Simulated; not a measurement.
# Zn4Br4Mg, r2SCAN: a self-consistent calculation at fixed positions

Program: an electronic-structure code (development build), plane waves with its own PAW datasets. The cell is a crystal's, with a point defect. It was generated, and needn't be a real material.

## Input

Lengths are in Å, energies in eV and positions fractional. Keys for the starting density, mixing and convergence are left out.

```yaml
crystal:
  lattice:
    - [-5.762109, 0.000592, -0.006693]
    - [0.006693, -0.02261, 5.732055]
    - [2.877116, 5.756956, -2.885291]
  atoms:
    - { symbol: Zn, position: [0.968264, 0.017835, 0.991008] }
    - { symbol: Zn, position: [0.482, 0.474039, 0.987673] }
    - { symbol: Zn, position: [0.785542, 0.268722, 0.546951] }
    - { symbol: Zn, position: [0.27178, 0.775541, 0.517527] }
    - { symbol: Br, position: [0.743796, 0.767642, 0.503776] }
    - { symbol: Br, position: [0.183945, 0.206878, 0.458779] }
    - { symbol: Br, position: [0.995078, 0.500979, 0.968898] }
    - { symbol: Br, position: [0.512009, 0.981662, 0.965169] }
    - { symbol: Mg, position: [0.638209, 0.673139, 0.755953] }
kpoints:
  mp_grid: { grid: [4, 4, 3], shift: [0.5, 0.0, 0.5] }
magnetization:
  spin_polarized: false
scf:
  occupations: { method: fermi_dirac, width: 0.1127 }
  lower_state_search: "off"
hamiltonian:
  pseudopotentials: { kind: paw }
  xc: r2scan
basis:
  ecutwfc: 500
```

## Result

- Free energy: -26398.2898 eV per cell, -2933.1433 eV per atom (its zero depends on the PAW datasets)
- Energy extrapolated to zero smearing: -26398.2184 eV per cell
- Valence electrons: 86
- k-points at the start of the run: 24
- Spin: not polarised

Electrons near each atom are the smooth valence density's integral over a sphere (radii in Å: Zn 1.40, Br 1.40, Mg 1.40). The spheres may overlap, only waves up to 11 Å⁻¹ are summed, and the values aren't ionic charges.

| Atom | Electrons |
|---|---|
| Zn 1 | 11.27 |
| Zn 2 | 11.06 |
| Zn 3 | 11.22 |
| Zn 4 | 11.19 |
| Br 5 | 6.16 |
| Br 6 | 6.15 |
| Br 7 | 6.19 |
| Br 8 | 6.33 |
| Mg 9 | 9.93 |

Long-wave Fourier components of the smooth valence density, as its integral over the cell times exp(-iG·r), in electrons:

| h k l | d, Å | Re | Im |
|---|---|---|---|
| 0 0 1 | 5.746 | 0.72 | 15.5 |
| 1 0 0 | 5.151 | -2.97 | 8.25 |
| 1 0 -1 | 5.151 | 6.97 | 7.55 |
| 0 1 -1 | 5.146 | 4.61 | 2.04 |
| 0 1 0 | 5.113 | -1.61 | 5.51 |
| 1 -1 0 | 4.068 | 7.42 | 6.89 |
| 1 1 -1 | 4.059 | -7.72 | 10.2 |
| 1 -1 1 | 3.329 | 19.8 | 3.93 |
| 1 1 -2 | 3.324 | 24.6 | 11.4 |
| 1 -1 -1 | 3.311 | 23.8 | -1.59 |
| 1 1 0 | 3.307 | 18.9 | -11.2 |
| 0 1 -2 | 3.196 | 6.46 | -6.93 |
| 1 0 1 | 3.190 | -10.0 | -3.41 |
| 1 0 -2 | 3.190 | 2.23 | -4.16 |

This state isn't known to be the ground state.
